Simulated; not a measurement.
# Sb4Pr2, r2SCAN: a self-consistent calculation at fixed positions

Program: an electronic-structure code (development build), plane waves with its own PAW datasets. The cell is a known structure type with other elements put in, at an estimated volume. It was generated, and needn't be a real material.

## Input

Lengths are in Å, energies in eV and positions fractional. Keys for the starting density, mixing and convergence are left out.

```yaml
crystal:
  lattice:
    - [0.0, 4.634275, 0.0]
    - [4.634275, 0.0, 0.0]
    - [2.317138, 2.317138, -7.636276]
  atoms:
    - { symbol: Sb, position: [0.4167, 0.4167, 0.1666] }
    - { symbol: Sb, position: [0.1667, 0.6667, 0.6666] }
    - { symbol: Sb, position: [0.3333, 0.8333, 0.3334] }
    - { symbol: Sb, position: [0.5833, 0.5833, 0.8334] }
    - { symbol: Pr, position: [0.0, 0.0, 0.0] }
    - { symbol: Pr, position: [0.75, 0.25, 0.5] }
kpoints:
  mp_grid: { grid: [4, 4, 3], shift: [0.5, 0.5, 0.0] }
magnetization:
  spin_polarized: false
scf:
  occupations: { method: fermi_dirac }
  lower_state_search: "off"
hamiltonian:
  pseudopotentials: { kind: paw }
  xc: r2scan
basis:
  ecutwfc: 500
```

## Result

- Free energy: -39891.5401 eV per cell, -6648.5900 eV per atom (its zero depends on the PAW datasets)
- Energy extrapolated to zero smearing: -39891.1891 eV per cell
- Valence electrons: 86
- k-points at the start of the run: 16
- Spin: not polarised

Electrons near each atom are the smooth valence density's integral over a sphere (radii in Å: Sb 1.40, Pr 1.40). The spheres may overlap, only waves up to 11 Å⁻¹ are summed, and the values aren't ionic charges.

| Atom | Electrons |
|---|---|
| Sb 1 | 13.46 |
| Sb 2 | 13.46 |
| Sb 3 | 13.46 |
| Sb 4 | 13.46 |
| Pr 5 | 10.39 |
| Pr 6 | 10.39 |

Long-wave Fourier components of the smooth valence density, as its integral over the cell times exp(-iG·r), in electrons:

| h k l | d, Å | Re | Im |
|---|---|---|---|
| 0 1 0 | 4.435 | -11.4 | 11.4 |
| 0 1 1 | 4.435 | -11.4 | -11.4 |
| 1 0 1 | 4.435 | -11.4 | 11.4 |
| 1 0 0 | 4.435 | -11.4 | -11.4 |
| 0 0 2 | 3.818 | -6.31 | 0.00 |
| 0 1 2 | 3.427 | 6.59 | -6.59 |
| 0 1 -1 | 3.427 | 6.59 | 6.59 |
| 1 0 2 | 3.427 | 6.59 | 6.59 |
| 1 0 -1 | 3.427 | 6.59 | -6.59 |
| 1 -1 0 | 3.277 | 0.00 | 0.03 |
| 1 1 0 | 3.011 | 29.0 | 0.00 |
| 1 1 2 | 3.011 | 29.0 | 0.00 |
| 1 -1 1 | 3.011 | 29.0 | 0.00 |
| 1 -1 -1 | 3.011 | 29.0 | 0.00 |

This state isn't known to be the ground state.
